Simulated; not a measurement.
# Ni8Cr24, r2SCAN: a self-consistent calculation at fixed positions

Program: an electronic-structure code (development build), plane waves with its own PAW datasets. The cell is disordered. It was generated, and needn't be a real material.

## Input

Lengths are in Å, energies in eV and positions fractional. Keys for the starting density, mixing and convergence are left out.

```yaml
crystal:
  lattice:
    - [7.623453, 0.067113, 0.697341]
    - [1.426641, 7.171747, -0.019383]
    - [-0.249008, 0.610901, 7.697162]
  atoms:
    - { symbol: Ni, position: [0.093647, 0.311021, 0.133272] }
    - { symbol: Ni, position: [0.802972, 0.817143, 0.339884] }
    - { symbol: Ni, position: [0.666601, 0.88483, 0.887446] }
    - { symbol: Ni, position: [0.354441, 0.228425, 0.991898] }
    - { symbol: Ni, position: [0.739139, 0.681018, 0.116164] }
    - { symbol: Ni, position: [0.589327, 0.122305, 0.688868] }
    - { symbol: Ni, position: [0.416228, 0.412724, 0.339175] }
    - { symbol: Ni, position: [0.118708, 0.860445, 0.339417] }
    - { symbol: Cr, position: [0.492669, 0.94389, 0.144598] }
    - { symbol: Cr, position: [0.210677, 0.879357, 0.614432] }
    - { symbol: Cr, position: [0.591382, 0.440205, 0.680868] }
    - { symbol: Cr, position: [0.076767, 0.34391, 0.835518] }
    - { symbol: Cr, position: [0.355645, 0.945356, 0.867897] }
    - { symbol: Cr, position: [0.336802, 0.145438, 0.525744] }
    - { symbol: Cr, position: [0.614011, 0.100195, 0.367666] }
    - { symbol: Cr, position: [0.6033, 0.81311, 0.615099] }
    - { symbol: Cr, position: [0.187047, 0.761314, 0.062425] }
    - { symbol: Cr, position: [0.01738, 0.257623, 0.550914] }
    - { symbol: Cr, position: [0.334771, 0.627113, 0.811261] }
    - { symbol: Cr, position: [0.482528, 0.569297, 0.08039] }
    - { symbol: Cr, position: [0.045277, 0.577718, 0.280559] }
    - { symbol: Cr, position: [0.238895, 0.464391, 0.590368] }
    - { symbol: Cr, position: [0.86521, 0.996436, 0.555238] }
    - { symbol: Cr, position: [0.952202, 0.66211, 0.572992] }
    - { symbol: Cr, position: [0.857121, 0.149794, 0.816479] }
    - { symbol: Cr, position: [0.724326, 0.384188, 0.399649] }
    - { symbol: Cr, position: [0.764863, 0.453118, 0.925458] }
    - { symbol: Cr, position: [0.914493, 0.131882, 0.271948] }
    - { symbol: Cr, position: [0.647476, 0.198947, 0.066577] }
    - { symbol: Cr, position: [0.96089, 0.672235, 0.880082] }
    - { symbol: Cr, position: [0.886438, 0.927894, 0.061953] }
    - { symbol: Cr, position: [0.534271, 0.683911, 0.356579] }
kpoints:
  mp_grid: { grid: [3, 3, 3], shift: [0.5, 0.5, 0.0] }
magnetization:
  spin_polarized: false
scf:
  occupations: { method: cold, width: 0.0777 }
  lower_state_search: "off"
hamiltonian:
  pseudopotentials: { kind: paw }
  xc: r2scan
basis:
  ecutwfc: 500
```

## Result

- Free energy: -127913.2679 eV per cell, -3997.2896 eV per atom (its zero depends on the PAW datasets)
- Energy extrapolated to zero smearing: -127913.2681 eV per cell
- Valence electrons: 480
- k-points at the start of the run: 14
- Spin: not polarised

Electrons near each atom are the smooth valence density's integral over a sphere (radii in Å: Ni 1.38, Cr 1.40). The spheres may overlap, only waves up to 11 Å⁻¹ are summed, and the values aren't ionic charges.

| Atom | Electrons |
|---|---|
| Ni 1 | 17.83 |
| Ni 2 | 18.63 |
| Ni 3 | 18.38 |
| Ni 4 | 17.88 |
| Ni 5 | 18.55 |
| Ni 6 | 18.27 |
| Ni 7 | 17.99 |
| Ni 8 | 18.04 |
| Cr 9 | 13.73 |
| Cr 10 | 13.53 |
| Cr 11 | 13.54 |
| Cr 12 | 13.75 |
| Cr 13 | 13.70 |
| Cr 14 | 13.67 |
| Cr 15 | 14.07 |
| Cr 16 | 13.59 |
| Cr 17 | 13.82 |
| Cr 18 | 13.65 |
| Cr 19 | 13.83 |
| Cr 20 | 13.74 |
| Cr 21 | 13.58 |
| Cr 22 | 13.76 |
| Cr 23 | 14.10 |
| Cr 24 | 13.74 |
| Cr 25 | 13.87 |
| Cr 26 | 13.67 |
| Cr 27 | 13.89 |
| Cr 28 | 13.99 |
| Cr 29 | 13.86 |
| Cr 30 | 13.77 |
| Cr 31 | 14.11 |
| Cr 32 | 13.75 |

Long-wave Fourier components of the smooth valence density, as its integral over the cell times exp(-iG·r), in electrons:

| h k l | d, Å | Re | Im |
|---|---|---|---|
| 0 0 1 | 7.699 | 5.86 | -12.7 |
| 1 0 0 | 7.489 | -8.01 | 35.2 |
| 0 1 0 | 7.149 | 15.4 | 11.7 |
| 1 1 0 | 5.778 | -17.1 | 36.7 |
| 1 0 1 | 5.497 | 1.34 | -6.95 |
| 0 1 1 | 5.397 | 10.3 | 13.6 |
| 1 0 -1 | 5.247 | -18.6 | 15.3 |
| 0 1 -1 | 5.093 | -21.8 | -0.01 |
| 1 1 1 | 4.817 | -14.2 | -24.3 |
| 1 -1 0 | 4.722 | 7.40 | 16.4 |
| 1 1 -1 | 4.448 | -30.9 | -6.90 |
| 1 -1 -1 | 4.041 | 0.20 | 41.4 |
| 1 -1 1 | 4.009 | -15.8 | -29.6 |
| 0 0 2 | 3.849 | 12.4 | 2.85 |

This state isn't known to be the ground state.
